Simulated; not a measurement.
# Ag4Hg4Br4S4, r2SCAN: a self-consistent calculation at fixed positions

Program: an electronic-structure code (development build), plane waves with its own PAW datasets. The cell is a known structure type with other elements put in, then strained and with its atoms displaced. It was generated, and needn't be a real material.

## Input

Lengths are in Å, energies in eV and positions fractional. Keys for the starting density, mixing and convergence are left out.

```yaml
crystal:
  lattice:
    - [9.736489, 0.048144, 0.001949]
    - [0.022027, 4.437764, -0.005732]
    - [0.001889, -0.012147, 9.3577]
  atoms:
    - { symbol: Ag, position: [0.066072, 0.999564, 0.204866] }
    - { symbol: Ag, position: [0.433474, 0.006643, 0.205191] }
    - { symbol: Ag, position: [0.568043, 0.996431, 0.795702] }
    - { symbol: Ag, position: [0.933755, 0.999614, 0.794451] }
    - { symbol: Hg, position: [0.001531, 0.504182, 0.501828] }
    - { symbol: Hg, position: [0.500578, 0.507764, 0.496195] }
    - { symbol: Br, position: [0.250387, 0.001511, 0.472153] }
    - { symbol: Br, position: [0.749628, 0.997312, 0.529163] }
    - { symbol: Br, position: [0.248445, 0.002974, 0.991515] }
    - { symbol: Br, position: [0.753, 0.002396, 0.004211] }
    - { symbol: Hg, position: [0.25323, 0.501626, 0.757347] }
    - { symbol: Hg, position: [0.749404, 0.498896, 0.238532] }
    - { symbol: S, position: [0.023232, 0.497471, 0.740402] }
    - { symbol: S, position: [0.480333, 0.504047, 0.740167] }
    - { symbol: S, position: [0.512116, 0.500294, 0.259765] }
    - { symbol: S, position: [0.985285, 0.503533, 0.260493] }
kpoints:
  mp_grid: { grid: [2, 4, 2], shift: [0.0, 0.5, 0.0] }
magnetization:
  spin_polarized: false
scf:
  occupations: { method: fermi_dirac, width: 0.0248 }
  lower_state_search: "off"
hamiltonian:
  pseudopotentials: { kind: paw }
  xc: r2scan
basis:
  ecutwfc: 500
```

## Result

- Free energy: -100526.8332 eV per cell, -6282.9271 eV per atom (its zero depends on the PAW datasets)
- Energy extrapolated to zero smearing: -100526.8332 eV per cell
- Valence electrons: 208
- k-points at the start of the run: 8
- Spin: not polarised

Electrons near each atom are the smooth valence density's integral over a sphere (radii in Å: Ag 1.40, Hg 1.40, Br 1.40, S 1.32). The spheres may overlap, only waves up to 11 Å⁻¹ are summed, and the values aren't ionic charges.

| Atom | Electrons |
|---|---|
| Ag 1 | 18.09 |
| Ag 2 | 18.09 |
| Ag 3 | 18.07 |
| Ag 4 | 18.07 |
| Hg 5 | 18.80 |
| Hg 6 | 18.80 |
| Br 7 | 6.08 |
| Br 8 | 6.08 |
| Br 9 | 6.12 |
| Br 10 | 6.13 |
| Hg 11 | 18.84 |
| Hg 12 | 18.70 |
| S 13 | 5.72 |
| S 14 | 5.71 |
| S 15 | 5.70 |
| S 16 | 5.66 |

Long-wave Fourier components of the smooth valence density, as its integral over the cell times exp(-iG·r), in electrons:

| h k l | d, Å | Re | Im |
|---|---|---|---|
| 1 0 0 | 9.736 | -0.21 | -0.50 |
| 0 0 1 | 9.358 | -16.5 | 0.02 |
| 1 0 1 | 6.748 | 9.37 | 1.09 |
| 1 0 -1 | 6.745 | -9.18 | 0.24 |
| 2 0 0 | 4.868 | 39.7 | -0.03 |
| 0 0 2 | 4.679 | -51.0 | -0.15 |
| 0 1 0 | 4.438 | 1.55 | 1.03 |
| 2 0 1 | 4.319 | -22.8 | -0.41 |
| 2 0 -1 | 4.318 | -22.4 | 1.12 |
| 1 0 2 | 4.218 | -5.67 | -1.02 |
| 1 0 -2 | 4.216 | 6.37 | 1.52 |
| 1 1 0 | 4.053 | 0.30 | 0.52 |
| 1 -1 0 | 4.023 | 0.84 | 0.68 |
| 0 1 -1 | 4.014 | 47.1 | -1.68 |

This state isn't known to be the ground state.
